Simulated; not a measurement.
# Ca2Cu2Br2, PBE: a self-consistent calculation at fixed positions

Program: an electronic-structure code (development build), plane waves with its own PAW datasets. The cell is a known structure type with other elements put in, at an estimated volume. It was generated, and needn't be a real material.

## Input

Lengths are in Å, energies in eV and positions fractional. Keys for the starting density, mixing and convergence are left out.

```yaml
crystal:
  lattice:
    - [4.016154, 0.0, 0.0]
    - [0.0, 4.016154, 0.0]
    - [0.0, 0.0, 8.235302]
  atoms:
    - { symbol: Ca, position: [0.0, 0.5, 0.14] }
    - { symbol: Ca, position: [0.5, 0.0, 0.86] }
    - { symbol: Cu, position: [0.0, 0.0, 0.0] }
    - { symbol: Cu, position: [0.5, 0.5, 0.0] }
    - { symbol: Br, position: [0.0, 0.5, 0.67] }
    - { symbol: Br, position: [0.5, 0.0, 0.33] }
kpoints:
  mp_grid: { grid: [5, 5, 3], shift: [0.0, 0.0, 0.5] }
magnetization:
  spin_polarized: false
scf:
  occupations: { method: fermi_dirac, width: 0.0125 }
  lower_state_search: "off"
hamiltonian:
  pseudopotentials: { kind: paw }
  xc: pbe
basis:
  ecutwfc: 420
```

## Result

- Free energy: -22448.9605 eV per cell, -3741.4934 eV per atom (its zero depends on the PAW datasets)
- Energy extrapolated to zero smearing: -22448.9605 eV per cell
- Valence electrons: 72
- k-points at the start of the run: 12
- Spin: not polarised

Electrons near each atom are the smooth valence density's integral over a sphere (radii in Å: Ca 1.40, Cu 1.40, Br 1.40). The spheres may overlap, only waves up to 11 Å⁻¹ are summed, and the values aren't ionic charges.

| Atom | Electrons |
|---|---|
| Ca 1 | 8.99 |
| Ca 2 | 8.99 |
| Cu 3 | 18.89 |
| Cu 4 | 18.89 |
| Br 5 | 6.02 |
| Br 6 | 6.02 |

Long-wave Fourier components of the smooth valence density, as its integral over the cell times exp(-iG·r), in electrons:

| h k l | d, Å | Re | Im |
|---|---|---|---|
| 0 0 1 | 8.235 | 41.9 | 0.00 |
| 0 0 2 | 4.118 | 25.5 | 0.00 |
| 0 1 1 | 3.610 | 0.00 | 3.17 |
| 0 1 -1 | 3.610 | 0.00 | -3.17 |
| 1 0 1 | 3.610 | 0.00 | -3.17 |
| 1 0 -1 | 3.610 | 0.00 | 3.17 |
| 0 1 2 | 2.875 | 0.00 | 15.2 |
| 0 1 -2 | 2.875 | 0.00 | -15.2 |
| 1 0 2 | 2.875 | 0.00 | -15.2 |
| 1 0 -2 | 2.875 | 0.00 | 15.2 |
| 1 1 0 | 2.840 | 12.6 | 0.00 |
| 1 -1 0 | 2.840 | 12.6 | 0.00 |
| 0 0 3 | 2.745 | 23.5 | 0.00 |
| 1 1 1 | 2.685 | 23.2 | 0.00 |

This state isn't known to be the ground state.
